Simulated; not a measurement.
# CeAl8Fe4, r2SCAN: a self-consistent calculation at fixed positions

Program: an electronic-structure code (development build), plane waves with its own PAW datasets. The cell is a known structure type with other elements put in, at an estimated volume. It was generated, and needn't be a real material.

## Input

Lengths are in Å, energies in eV and positions fractional. Keys for the starting density, mixing and convergence are left out.

```yaml
crystal:
  lattice:
    - [0.0, 0.0, 5.112008]
    - [4.421536, -4.421536, 2.556004]
    - [4.421536, 4.421536, -2.556004]
  atoms:
    - { symbol: Ce, position: [0.0, 0.0, 0.0] }
    - { symbol: Al, position: [0.5, 0.7807, 0.7807] }
    - { symbol: Al, position: [0.2807, 0.2193, 0.7807] }
    - { symbol: Al, position: [0.5, 0.2193, 0.2193] }
    - { symbol: Al, position: [0.7193, 0.7807, 0.2193] }
    - { symbol: Al, position: [0.0, 0.34049, 0.34049] }
    - { symbol: Al, position: [0.34049, 0.65951, 0.34049] }
    - { symbol: Al, position: [0.0, 0.65951, 0.65951] }
    - { symbol: Al, position: [0.65951, 0.34049, 0.65951] }
    - { symbol: Fe, position: [0.5, 0.0, 0.5] }
    - { symbol: Fe, position: [0.5, 0.5, 0.0] }
    - { symbol: Fe, position: [0.0, 0.0, 0.5] }
    - { symbol: Fe, position: [0.0, 0.5, 0.0] }
kpoints:
  mp_grid: { grid: [4, 3, 3], shift: [0.0, 0.0, 0.0] }
magnetization:
  spin_polarized: false
scf:
  occupations: { method: fermi_dirac }
  lower_state_search: standard
hamiltonian:
  pseudopotentials: { kind: paw }
  xc: r2scan
basis:
  ecutwfc: 500
```

## Result

- Free energy: -28858.8139 eV per cell, -2219.9088 eV per atom (its zero depends on the PAW datasets)
- Energy extrapolated to zero smearing: -28858.5447 eV per cell
- Valence electrons: 100
- k-points at the start of the run: 14
- Spin: not polarised

Electrons near each atom are the smooth valence density's integral over a sphere (radii in Å: Ce 1.40, Al 1.40, Fe 1.40). The spheres may overlap, only waves up to 11 Å⁻¹ are summed, and the values aren't ionic charges.

| Atom | Electrons |
|---|---|
| Ce 1 | 9.38 |
| Al 2 | 2.35 |
| Al 3 | 2.35 |
| Al 4 | 2.35 |
| Al 5 | 2.35 |
| Al 6 | 2.18 |
| Al 7 | 2.18 |
| Al 8 | 2.18 |
| Al 9 | 2.18 |
| Fe 10 | 15.87 |
| Fe 11 | 15.87 |
| Fe 12 | 15.87 |
| Fe 13 | 15.87 |

Long-wave Fourier components of the smooth valence density, as its integral over the cell times exp(-iG·r), in electrons:

| h k l | d, Å | Re | Im |
|---|---|---|---|
| 0 0 1 | 6.253 | 6.54 | 0.00 |
| 0 1 0 | 6.253 | 6.54 | 0.00 |
| 1 0 0 | 4.426 | 5.36 | 0.00 |
| 1 0 -1 | 4.426 | 5.36 | 0.00 |
| 1 1 0 | 4.426 | 5.36 | 0.00 |
| 1 1 -1 | 4.426 | 5.36 | 0.00 |
| 0 1 1 | 4.421 | -45.2 | 0.00 |
| 0 1 -1 | 4.421 | -45.2 | 0.00 |
| 1 0 1 | 3.128 | 4.55 | 0.00 |
| 1 0 -2 | 3.128 | 4.55 | 0.00 |
| 1 1 1 | 3.128 | 4.55 | 0.00 |
| 1 1 -2 | 3.128 | 4.54 | 0.00 |
| 1 2 0 | 3.128 | 4.55 | 0.00 |
| 1 2 -1 | 3.128 | 4.54 | 0.00 |

This state isn't known to be the ground state.
